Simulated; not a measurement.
# Ag2F6K2, a composed functional: a self-consistent calculation at fixed positions

Program: an electronic-structure code (development build), plane waves with its own PAW datasets. The cell is a known structure type with other elements put in, at an estimated volume. It was generated, and needn't be a real material.

## Input

Lengths are in Å, energies in eV and positions fractional. Keys for the starting density, mixing and convergence are left out.

```yaml
crystal:
  lattice:
    - [-3.074712, 3.074712, 4.096381]
    - [3.074712, -3.074712, 4.096381]
    - [3.074712, 3.074712, -4.096381]
  atoms:
    - { symbol: Ag, position: [0.5, 0.0, 0.5] }
    - { symbol: Ag, position: [0.0, 0.5, 0.5] }
    - { symbol: F, position: [0.75, 0.25, 0.5] }
    - { symbol: F, position: [0.25, 0.75, 0.5] }
    - { symbol: K, position: [0.25, 0.25, 0.0] }
    - { symbol: K, position: [0.75, 0.75, 0.0] }
    - { symbol: F, position: [0.73, 0.23, 0.96] }
    - { symbol: F, position: [0.23, 0.27, 0.5] }
    - { symbol: F, position: [0.27, 0.77, 0.04] }
    - { symbol: F, position: [0.77, 0.73, 0.5] }
kpoints:
  mp_grid: { grid: [4, 4, 4], shift: [0.0, 0.0, 0.0] }
magnetization:
  spin_polarized: false
scf:
  occupations: { method: gaussian, width: 0.0336 }
  lower_state_search: "off"
hamiltonian:
  pseudopotentials: { kind: paw }
  xc: { exchange: r2scan, correlation: pbe }
basis:
  ecutwfc: 500
```

## Result

- Free energy: -23153.5769 eV per cell, -2315.3577 eV per atom (its zero depends on the PAW datasets)
- Energy extrapolated to zero smearing: -23153.5751 eV per cell
- Valence electrons: 98
- k-points at the start of the run: 13
- Spin: not polarised

Electrons near each atom are the smooth valence density's integral over a sphere (radii in Å: Ag 1.40, F 0.96, K 1.40). The spheres may overlap, only waves up to 11 Å⁻¹ are summed, and the values aren't ionic charges.

| Atom | Electrons |
|---|---|
| Ag 1 | 18.29 |
| Ag 2 | 18.29 |
| F 3 | 6.76 |
| F 4 | 6.76 |
| K 5 | 7.79 |
| K 6 | 7.79 |
| F 7 | 6.74 |
| F 8 | 6.74 |
| F 9 | 6.74 |
| F 10 | 6.74 |

Long-wave Fourier components of the smooth valence density, as its integral over the cell times exp(-iG·r), in electrons:

| h k l | d, Å | Re | Im |
|---|---|---|---|
| 0 0 1 | 4.348 | -30.5 | 0.00 |
| 1 -1 0 | 4.348 | -30.5 | 0.00 |
| 1 1 -1 | 4.096 | 29.7 | 0.00 |
| 1 -1 1 | 3.075 | 25.3 | 0.00 |
| 1 -1 -1 | 3.075 | 25.3 | 0.00 |
| 0 2 -1 | 2.982 | -24.4 | 0.00 |
| 1 1 0 | 2.982 | -24.4 | 0.00 |
| 1 1 -2 | 2.982 | -24.4 | 0.00 |
| 2 0 -1 | 2.982 | -24.4 | 0.00 |
| 1 -2 1 | 2.607 | 4.91 | 0.00 |
| 0 1 1 | 2.607 | 4.91 | 0.00 |
| 0 1 -2 | 2.607 | -4.91 | 0.00 |
| 1 0 1 | 2.607 | -4.91 | 0.00 |
| 1 0 -2 | 2.607 | 4.91 | 0.00 |

This state isn't known to be the ground state.
